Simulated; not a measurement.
# CuZr2Sb3, PBE +U: a self-consistent calculation at fixed positions

Program: an electronic-structure code (development build), plane waves with its own PAW datasets. The cell is strained, with displaced atoms. It was generated, and needn't be a real material.

## Input

Lengths are in Å, energies in eV and positions fractional. Keys for the starting density, mixing and convergence are left out.

```yaml
crystal:
  lattice:
    - [3.7746, -0.078691, 0.0118]
    - [-0.078691, 3.822278, 0.032816]
    - [0.026044, 0.072429, 8.866941]
  atoms:
    - { symbol: Cu, position: [0.97483, 0.039952, 0.028424] }
    - { symbol: Zr, position: [0.005321, 0.429696, 0.75122] }
    - { symbol: Zr, position: [0.484202, 0.902277, 0.300009] }
    - { symbol: Sb, position: [0.526036, 0.524828, 0.985745] }
    - { symbol: Sb, position: [0.944886, 0.374014, 0.321142] }
    - { symbol: Sb, position: [0.467682, 0.974986, 0.611359] }
kpoints:
  mp_grid: { grid: [5, 5, 2], shift: [0.5, 0.0, 0.5] }
magnetization:
  spin_polarized: false
scf:
  occupations: { method: cold, width: 0.0196 }
  lower_state_search: "off"
hamiltonian:
  pseudopotentials: { kind: paw }
  xc: pbe
  hubbard:
    projectors: all-electron-ortho-atomic
    sites: [{ species: Cu, l: d, u_eff: 5.19 }]
basis:
  ecutwfc: 420
```

## Result

- Free energy: -34446.4513 eV per cell, -5741.0752 eV per atom (its zero depends on the PAW datasets)
- Energy extrapolated to zero smearing: -34446.4515 eV per cell
- Valence electrons: 88
- k-points at the start of the run: 25
- Spin: not polarised

Electrons near each atom are the smooth valence density's integral over a sphere (radii in Å: Cu 1.40, Zr 1.40, Sb 1.40). The spheres may overlap, only waves up to 11 Å⁻¹ are summed, and the values aren't ionic charges.

| Atom | Electrons |
|---|---|
| Cu 1 | 18.68 |
| Zr 2 | 10.06 |
| Zr 3 | 10.37 |
| Sb 4 | 13.29 |
| Sb 5 | 13.48 |
| Sb 6 | 13.35 |

Eigenvalues of the Hubbard occupation matrices (for one spin):

- Cu 1 3d: 0.97 0.98 0.98 0.99 0.99

Long-wave Fourier components of the smooth valence density, as its integral over the cell times exp(-iG·r), in electrons:

| h k l | d, Å | Re | Im |
|---|---|---|---|
| 0 0 1 | 8.866 | 12.0 | -5.05 |
| 0 0 2 | 4.433 | 6.45 | -1.02 |
| 0 1 0 | 3.819 | 7.56 | -7.04 |
| 1 0 0 | 3.772 | 4.88 | 4.69 |
| 0 1 1 | 3.530 | -2.93 | -4.26 |
| 0 1 -1 | 3.486 | 0.02 | 0.88 |
| 1 0 1 | 3.479 | 15.3 | -0.59 |
| 1 0 -1 | 3.463 | 6.76 | 9.24 |
| 0 0 3 | 2.955 | 38.6 | 2.11 |
| 0 1 2 | 2.918 | 14.2 | -15.1 |
| 1 0 2 | 2.882 | -5.78 | 6.95 |
| 0 1 -2 | 2.870 | 8.48 | 18.6 |
| 1 0 -2 | 2.864 | 0.57 | -2.93 |
| 1 -1 0 | 2.741 | -3.80 | 13.7 |

This state isn't known to be the ground state.
